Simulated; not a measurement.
# Sr2VCoO6, LDA +U: a self-consistent calculation at fixed positions

Program: an electronic-structure code (development build), plane waves with its own PAW datasets. The cell is a known structure type with other elements put in, at an estimated volume. It was generated, and needn't be a real material.

## Input

Lengths are in Å, energies in eV and positions fractional. Keys for the starting density, mixing and convergence are left out.

```yaml
crystal:
  lattice:
    - [0.0, 5.499656, 0.0]
    - [5.499656, 0.0, 0.0]
    - [2.749828, 2.749828, -3.901885]
  atoms:
    - { symbol: Sr, position: [0.75, 0.25, 0.5] }
    - { symbol: Sr, position: [0.25, 0.75, 0.5] }
    - { symbol: V, position: [0.5, 0.5, 0.0], spin: 0.24 }
    - { symbol: Co, position: [0.0, 0.0, 0.0], spin: 0.36 }
    - { symbol: O, position: [0.235, 0.235, 0.53] }
    - { symbol: O, position: [0.765, 0.765, 0.47] }
    - { symbol: O, position: [0.248, 0.248, 0.0] }
    - { symbol: O, position: [0.248, 0.752, 0.0] }
    - { symbol: O, position: [0.752, 0.752, 0.0] }
    - { symbol: O, position: [0.752, 0.248, 0.0] }
kpoints:
  mp_grid: { grid: [4, 4, 5], shift: [0.5, 0.5, 0.5] }
magnetization:
  spin_polarized: true
  magnetic_field: -87.41
scf:
  occupations: { method: fermi_dirac }
hamiltonian:
  pseudopotentials: { kind: paw }
  xc: lda
  hubbard:
    projectors: all-electron-ortho-atomic
    sites:
      - { species: Co, l: d, u: 3.14, j: 0.79 }
      - { species: V, l: d, u: 7.34, j: 0.53 }
basis:
  ecutwfc: 420
```

## Result

- Free energy: -18143.2208 eV per cell, -1814.3221 eV per atom (its zero depends on the PAW datasets)
- Energy extrapolated to zero smearing: -18143.1846 eV per cell
- Valence electrons: 86
- k-points at the start of the run: 40 (the crystal's symmetry wasn't imposed)
- Spin: collinear
- Total spin moment of the cell: about 0.0 μB

Electrons near each atom are the smooth valence density's integral over a sphere (radii in Å: Sr 1.40, V 1.40, Co 1.39, O 0.95). The spheres may overlap, only waves up to 11 Å⁻¹ are summed, and the values aren't ionic charges. The spin moments are the program's own, from other spheres that don't overlap.

| Atom | Electrons | Spin moment, μB |
|---|---|---|
| Sr 1 | 8.05 | 0.00 |
| Sr 2 | 8.05 | 0.00 |
| V 3 | 12.76 | -0.98 |
| Co 4 | 17.96 | 0.64 |
| O 5 | 5.64 | 0.13 |
| O 6 | 5.64 | 0.13 |
| O 7 | 5.64 | 0.05 |
| O 8 | 5.64 | 0.05 |
| O 9 | 5.64 | 0.05 |
| O 10 | 5.64 | 0.05 |

Long-wave Fourier components of the smooth valence density, as its integral over the cell times exp(-iG·r), in electrons:

| h k l | d, Å | Re | Im |
|---|---|---|---|
| 0 1 0 | 4.495 | 5.58 | 0.00 |
| 0 1 1 | 4.495 | 5.58 | 0.00 |
| 1 0 0 | 4.495 | 5.56 | 0.00 |
| 1 0 1 | 4.495 | 5.56 | 0.00 |
| 0 0 1 | 3.902 | 21.5 | 0.00 |
| 1 1 1 | 3.889 | 21.3 | 0.00 |
| 1 -1 0 | 3.889 | 21.3 | 0.00 |
| 1 1 0 | 2.754 | 19.4 | 0.00 |
| 1 1 2 | 2.754 | 19.4 | 0.00 |
| 1 -1 1 | 2.754 | 19.4 | 0.00 |
| 1 -1 -1 | 2.754 | 19.4 | 0.00 |
| 0 2 1 | 2.750 | 19.2 | 0.00 |
| 2 0 1 | 2.750 | 19.2 | 0.00 |
| 0 1 2 | 2.352 | 2.24 | 0.00 |

This state isn't known to be the ground state.
